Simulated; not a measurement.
# PtCl, PBE: a self-consistent calculation at fixed positions

Program: an electronic-structure code (development build), plane waves with its own PAW datasets. The cell is a known structure type with other elements put in, at an estimated volume. It was generated, and needn't be a real material.

## Input

Lengths are in Å, energies in eV and positions fractional. Keys for the starting density, mixing and convergence are left out.

```yaml
crystal:
  lattice:
    - [0.0, 2.994232, 2.994232]
    - [2.994232, 0.0, 2.994232]
    - [2.994232, 2.994232, 0.0]
  atoms:
    - { symbol: Pt, position: [0.0, 0.0, 0.0] }
    - { symbol: Cl, position: [0.5, 0.5, 0.5] }
kpoints:
  mp_grid: { grid: [5, 5, 5], shift: [0.0, 0.0, 0.0] }
magnetization:
  spin_polarized: false
scf:
  occupations: { method: gaussian, width: 0.2144 }
  lower_state_search: "off"
hamiltonian:
  pseudopotentials: { kind: paw }
  xc: pbe
basis:
  ecutwfc: 420
```

## Result

- Free energy: -13600.2304 eV per cell, -6800.1152 eV per atom (its zero depends on the PAW datasets)
- Energy extrapolated to zero smearing: -13600.2055 eV per cell
- Valence electrons: 25
- k-points at the start of the run: 10
- Spin: not polarised

Electrons near each atom are the smooth valence density's integral over a sphere (radii in Å: Pt 1.40, Cl 1.28). The spheres may overlap, only waves up to 11 Å⁻¹ are summed, and the values aren't ionic charges.

| Atom | Electrons |
|---|---|
| Pt 1 | 16.43 |
| Cl 2 | 5.98 |

Long-wave Fourier components of the smooth valence density, as its integral over the cell times exp(-iG·r), in electrons:

| h k l | d, Å | Re | Im |
|---|---|---|---|
| 0 1 0 | 3.457 | 8.08 | 0.00 |
| 1 0 0 | 3.457 | 8.08 | 0.00 |
| 1 1 1 | 3.457 | 8.08 | 0.00 |
| 0 0 1 | 3.457 | 8.08 | 0.00 |
| 0 1 1 | 2.994 | 14.2 | 0.00 |
| 1 0 1 | 2.994 | 14.2 | 0.00 |
| 1 1 0 | 2.994 | 14.2 | 0.00 |
| 0 1 -1 | 2.117 | 8.78 | 0.00 |
| 1 0 -1 | 2.117 | 8.78 | 0.00 |
| 1 1 2 | 2.117 | 8.78 | 0.00 |
| 1 2 1 | 2.117 | 8.78 | 0.00 |
| 1 -1 0 | 2.117 | 8.78 | 0.00 |
| 2 1 1 | 2.117 | 8.78 | 0.00 |
| 0 2 1 | 1.806 | 4.46 | 0.00 |

This state isn't known to be the ground state.
